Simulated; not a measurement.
# B2Cl6, a composed functional: a self-consistent calculation at fixed positions

Program: an electronic-structure code (development build), plane waves with its own PAW datasets. The cell is disordered. It was generated, and needn't be a real material.

## Input

Lengths are in Å, energies in eV and positions fractional. Keys for the starting density, mixing and convergence are left out.

```yaml
crystal:
  lattice:
    - [5.534725, -0.759415, 0.940185]
    - [0.57988, 7.212504, -0.5608]
    - [0.913235, 1.561532, 5.723206]
  atoms:
    - { symbol: B, position: [0.049801, 0.427737, 0.829158] }
    - { symbol: B, position: [0.024807, 0.70429, 0.21907] }
    - { symbol: Cl, position: [0.543323, 0.546291, 0.881891] }
    - { symbol: Cl, position: [0.460866, 0.974773, 0.874215] }
    - { symbol: Cl, position: [0.002425, 0.866845, 0.701318] }
    - { symbol: Cl, position: [0.869181, 0.270796, 0.470533] }
    - { symbol: Cl, position: [0.482002, 0.742081, 0.381411] }
    - { symbol: Cl, position: [0.411471, 0.177919, 0.298561] }
kpoints:
  mp_grid: { grid: [4, 3, 3], shift: [0.0, 0.0, 0.0] }
magnetization:
  spin_polarized: false
scf:
  occupations: { method: fermi_dirac, width: 0.0162 }
  lower_state_search: "off"
hamiltonian:
  pseudopotentials: { kind: paw }
  xc: { exchange: { slater: 0.47, rpw86: 0.53 }, correlation: pbe }
basis:
  ecutwfc: 420
```

## Result

- Free energy: -6667.6351 eV per cell, -833.4544 eV per atom (its zero depends on the PAW datasets)
- Energy extrapolated to zero smearing: -6667.6290 eV per cell
- Valence electrons: 48
- k-points at the start of the run: 19
- Spin: not polarised

Electrons near each atom are the smooth valence density's integral over a sphere (radii in Å: B 1.15, Cl 1.28). The spheres may overlap, only waves up to 11 Å⁻¹ are summed, and the values aren't ionic charges.

| Atom | Electrons |
|---|---|
| B 1 | 1.68 |
| B 2 | 1.68 |
| Cl 3 | 5.88 |
| Cl 4 | 5.85 |
| Cl 5 | 5.88 |
| Cl 6 | 5.89 |
| Cl 7 | 5.89 |
| Cl 8 | 5.82 |

Long-wave Fourier components of the smooth valence density, as its integral over the cell times exp(-iG·r), in electrons:

| h k l | d, Å | Re | Im |
|---|---|---|---|
| 0 1 0 | 7.056 | 3.10 | 3.06 |
| 0 0 1 | 5.629 | -3.66 | 2.76 |
| 1 0 0 | 5.406 | -7.86 | -0.32 |
| 0 1 1 | 4.979 | -6.75 | 4.11 |
| 1 0 1 | 4.632 | -8.07 | 2.13 |
| 1 -1 0 | 4.586 | -2.59 | -1.58 |
| 1 1 0 | 4.047 | 0.99 | -5.40 |
| 1 1 1 | 4.011 | -4.20 | 6.51 |
| 0 1 -1 | 3.986 | 2.79 | 2.04 |
| 1 -1 1 | 3.747 | 2.93 | -0.70 |
| 0 2 0 | 3.528 | -4.00 | 0.89 |
| 1 0 -1 | 3.431 | -3.16 | -5.84 |
| 1 -1 -1 | 3.391 | 1.44 | -5.61 |
| 0 2 1 | 3.346 | 4.96 | 10.4 |

This state isn't known to be the ground state.
